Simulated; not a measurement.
# Ru3Zr3Si3, LDA: a self-consistent calculation at fixed positions

Program: an electronic-structure code (development build), plane waves with its own PAW datasets. The cell is a slab in vacuum. It was generated, and needn't be a real material.

## Input

Lengths are in Å, energies in eV and positions fractional. Keys for the starting density, mixing and convergence are left out.

```yaml
crystal:
  lattice:
    - [6.479384, 0.0, 0.0]
    - [-0.011464, 3.511075, 0.0]
    - [0.0, 0.0, 21.60272437]
  atoms:
    - { symbol: Ru, position: [0.932586, 0.990061, 0.46437677] }
    - { symbol: Ru, position: [0.411554, 0.002216, 0.60653111] }
    - { symbol: Ru, position: [0.303507, 0.012508, 0.39514246] }
    - { symbol: Zr, position: [0.745497, 0.497907, 0.55919953] }
    - { symbol: Zr, position: [0.250088, 0.494197, 0.514895] }
    - { symbol: Zr, position: [0.640121, 0.511188, 0.39346889] }
    - { symbol: Si, position: [0.055942, 0.499447, 0.39440708] }
    - { symbol: Si, position: [0.549837, 0.991075, 0.48756333] }
    - { symbol: Si, position: [0.045378, 0.007487, 0.58133063] }
kpoints:
  mp_grid: { grid: [3, 5, 1], shift: [0.5, 0.5, 0.0] }
magnetization:
  spin_polarized: false
scf:
  occupations: { method: fermi_dirac }
  lower_state_search: "off"
hamiltonian:
  pseudopotentials: { kind: paw }
  xc: lda
efield:
  axis: 3
  dipole_correction: true
  amplitude: -0.224
basis:
  ecutwfc: 420
```

## Result

- Free energy: -31332.7043 eV per cell, -3481.4116 eV per atom (its zero depends on the PAW datasets)
- Energy extrapolated to zero smearing: -31332.5438 eV per cell
- Valence electrons: 96
- k-points at the start of the run: 8
- Spin: not polarised

Electrons near each atom are the smooth valence density's integral over a sphere (radii in Å: Ru 1.40, Zr 1.40, Si 1.40). The spheres may overlap, only waves up to 11 Å⁻¹ are summed, and the values aren't ionic charges.

| Atom | Electrons |
|---|---|
| Ru 1 | 15.36 |
| Ru 2 | 15.01 |
| Ru 3 | 15.26 |
| Zr 4 | 10.16 |
| Zr 5 | 10.26 |
| Zr 6 | 10.04 |
| Si 7 | 3.76 |
| Si 8 | 3.81 |
| Si 9 | 3.61 |

Long-wave Fourier components of the smooth valence density, as its integral over the cell times exp(-iG·r), in electrons:

| h k l | d, Å | Re | Im |
|---|---|---|---|
| 0 0 1 | 21.603 | -82.8 | -6.06 |
| 0 0 2 | 10.801 | 49.5 | 8.73 |
| 0 0 3 | 7.201 | -11.8 | -6.90 |
| 1 0 0 | 6.479 | -7.50 | -8.50 |
| 1 0 1 | 6.206 | 3.37 | 2.36 |
| 1 0 -1 | 6.206 | 4.29 | 9.76 |
| 1 0 2 | 5.556 | 5.95 | 6.25 |
| 1 0 -2 | 5.556 | 4.38 | -6.64 |
| 0 0 4 | 5.401 | -15.2 | 2.25 |
| 1 0 3 | 4.817 | -15.5 | -13.4 |
| 1 0 -3 | 4.817 | -13.8 | 2.11 |
| 0 0 5 | 4.321 | 24.1 | 2.27 |
| 1 0 4 | 4.149 | 20.1 | 15.9 |
| 1 0 -4 | 4.149 | 19.1 | 0.32 |

This state isn't known to be the ground state.
